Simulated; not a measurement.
# Ga2As2, PBE: a self-consistent calculation at fixed positions

Program: an electronic-structure code (development build), plane waves with its own PAW datasets. The cell is disordered. It was generated, and needn't be a real material.

## Input

Lengths are in Å, energies in eV and positions fractional. Keys for the starting density, mixing and convergence are left out.

```yaml
crystal:
  lattice:
    - [4.734422, 0.045647, -0.774973]
    - [0.167681, 4.094994, -0.247917]
    - [0.782545, 0.354311, 4.691713]
  atoms:
    - { symbol: Ga, position: [0.127951, 0.868537, 0.05841] }
    - { symbol: Ga, position: [0.580487, 0.363709, 0.136835] }
    - { symbol: As, position: [0.94769, 0.373631, 0.650374] }
    - { symbol: As, position: [0.508252, 0.880791, 0.582333] }
kpoints:
  mp_grid: { grid: [4, 5, 4], shift: [0.5, 0.5, 0.5] }
magnetization:
  spin_polarized: false
scf:
  occupations: { method: fermi_dirac }
  lower_state_search: "off"
hamiltonian:
  pseudopotentials: { kind: paw }
  xc: pbe
basis:
  ecutwfc: 420
```

## Result

- Free energy: -17277.3612 eV per cell, -4319.3403 eV per atom (its zero depends on the PAW datasets)
- Energy extrapolated to zero smearing: -17277.3235 eV per cell
- Valence electrons: 56
- k-points at the start of the run: 40
- Spin: not polarised

Electrons near each atom are the smooth valence density's integral over a sphere (radii in Å: Ga 1.40, As 1.40). The spheres may overlap, only waves up to 11 Å⁻¹ are summed, and the values aren't ionic charges.

| Atom | Electrons |
|---|---|
| Ga 1 | 11.67 |
| Ga 2 | 11.67 |
| As 3 | 13.69 |
| As 4 | 13.69 |

Long-wave Fourier components of the smooth valence density, as its integral over the cell times exp(-iG·r), in electrons:

| h k l | d, Å | Re | Im |
|---|---|---|---|
| 1 0 0 | 4.789 | -2.62 | 2.10 |
| 0 0 1 | 4.769 | -0.85 | 4.10 |
| 0 1 0 | 4.098 | 0.60 | -0.59 |
| 1 0 1 | 3.383 | 2.04 | 0.97 |
| 1 0 -1 | 3.375 | 6.17 | -12.8 |
| 1 1 0 | 3.209 | 5.63 | -12.7 |
| 0 1 1 | 3.141 | -0.80 | 0.21 |
| 0 1 -1 | 3.076 | -0.07 | -0.22 |
| 1 -1 0 | 3.026 | -14.6 | -6.19 |
| 1 1 1 | 2.685 | 33.6 | -3.71 |
| 1 1 -1 | 2.640 | 9.55 | 27.5 |
| 1 -1 -1 | 2.571 | 26.2 | -10.2 |
| 1 -1 1 | 2.539 | -4.71 | -31.2 |
| 2 0 0 | 2.395 | 19.0 | -10.3 |

This state isn't known to be the ground state.
